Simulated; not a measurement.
# Ta4O10, a composed functional: a self-consistent calculation at fixed positions

Program: an electronic-structure code (development build), plane waves with its own PAW datasets. The cell is strained, with displaced atoms. It was generated, and needn't be a real material.

## Input

Lengths are in Å, energies in eV and positions fractional. Keys for the starting density, mixing and convergence are left out.

```yaml
crystal:
  lattice:
    - [6.56671497, 2.51924997, 0.08642221]
    - [6.54976244, -2.47459473, 0.07411581]
    - [1.32996126, -0.0088261, -5.35753879]
  atoms:
    - { symbol: Ta, position: [0.38764704, 0.89818278, 0.7429203] }
    - { symbol: Ta, position: [0.1150431, 0.60738415, 0.76552277] }
    - { symbol: Ta, position: [0.6171679, 0.09463989, 0.263284] }
    - { symbol: Ta, position: [0.8995581, 0.37463711, 0.2360824] }
    - { symbol: O, position: [0.11213065, 0.89179909, 0.75504401] }
    - { symbol: O, position: [0.88972166, 0.11170774, 0.24209258] }
    - { symbol: O, position: [0.45370385, 0.32976745, 0.01743128] }
    - { symbol: O, position: [0.66320013, 0.55994812, 0.47993702] }
    - { symbol: O, position: [0.55437297, 0.66571167, 0.99453908] }
    - { symbol: O, position: [0.33221552, 0.43821772, 0.52301709] }
    - { symbol: O, position: [0.72314281, 0.86915729, 0.65609617] }
    - { symbol: O, position: [0.12529856, 0.26831129, 0.85399209] }
    - { symbol: O, position: [0.26921022, 0.13090147, 0.36752127] }
    - { symbol: O, position: [0.88177528, 0.72447404, 0.14128862] }
kpoints:
  mp_grid: { grid: [4, 4, 4], shift: [0.0, 0.5, 0.0] }
magnetization:
  spin_polarized: false
scf:
  occupations: { method: fermi_dirac, width: 0.0123 }
  lower_state_search: "off"
hamiltonian:
  pseudopotentials: { kind: paw }
  xc: { exchange: slater, correlation: pbe }
basis:
  ecutwfc: 420
```

## Result

- Free energy: -43875.7288 eV per cell, -3133.9806 eV per atom (its zero depends on the PAW datasets)
- Energy extrapolated to zero smearing: -43875.7288 eV per cell
- Valence electrons: 112
- k-points at the start of the run: 32
- Spin: not polarised

Electrons near each atom are the smooth valence density's integral over a sphere (radii in Å: Ta 1.40, O 0.95). The spheres may overlap, only waves up to 11 Å⁻¹ are summed, and the values aren't ionic charges.

| Atom | Electrons |
|---|---|
| Ta 1 | 12.40 |
| Ta 2 | 12.41 |
| Ta 3 | 12.34 |
| Ta 4 | 12.33 |
| O 5 | 5.68 |
| O 6 | 5.71 |
| O 7 | 5.88 |
| O 8 | 5.83 |
| O 9 | 5.86 |
| O 10 | 5.93 |
| O 11 | 5.67 |
| O 12 | 5.72 |
| O 13 | 5.69 |
| O 14 | 5.70 |

Long-wave Fourier components of the smooth valence density, as its integral over the cell times exp(-iG·r), in electrons:

| h k l | d, Å | Re | Im |
|---|---|---|---|
| 1 1 0 | 6.384 | -11.3 | -0.53 |
| 0 0 1 | 5.373 | 1.13 | 0.33 |
| 1 1 1 | 4.672 | 0.82 | -0.51 |
| 1 0 0 | 4.663 | -0.65 | -0.50 |
| 0 1 0 | 4.638 | 0.24 | -0.65 |
| 1 1 -1 | 3.713 | 1.44 | 0.94 |
| 0 1 1 | 3.674 | -25.9 | 0.53 |
| 1 0 1 | 3.668 | 27.9 | 0.01 |
| 1 0 -1 | 3.392 | -20.6 | 1.20 |
| 0 1 -1 | 3.368 | 20.1 | 0.68 |
| 2 1 0 | 3.252 | 2.31 | -0.12 |
| 1 2 0 | 3.227 | 0.31 | -0.78 |
| 2 2 0 | 3.192 | -27.8 | -0.80 |
| 2 2 1 | 3.071 | -2.42 | 0.59 |

This state isn't known to be the ground state.
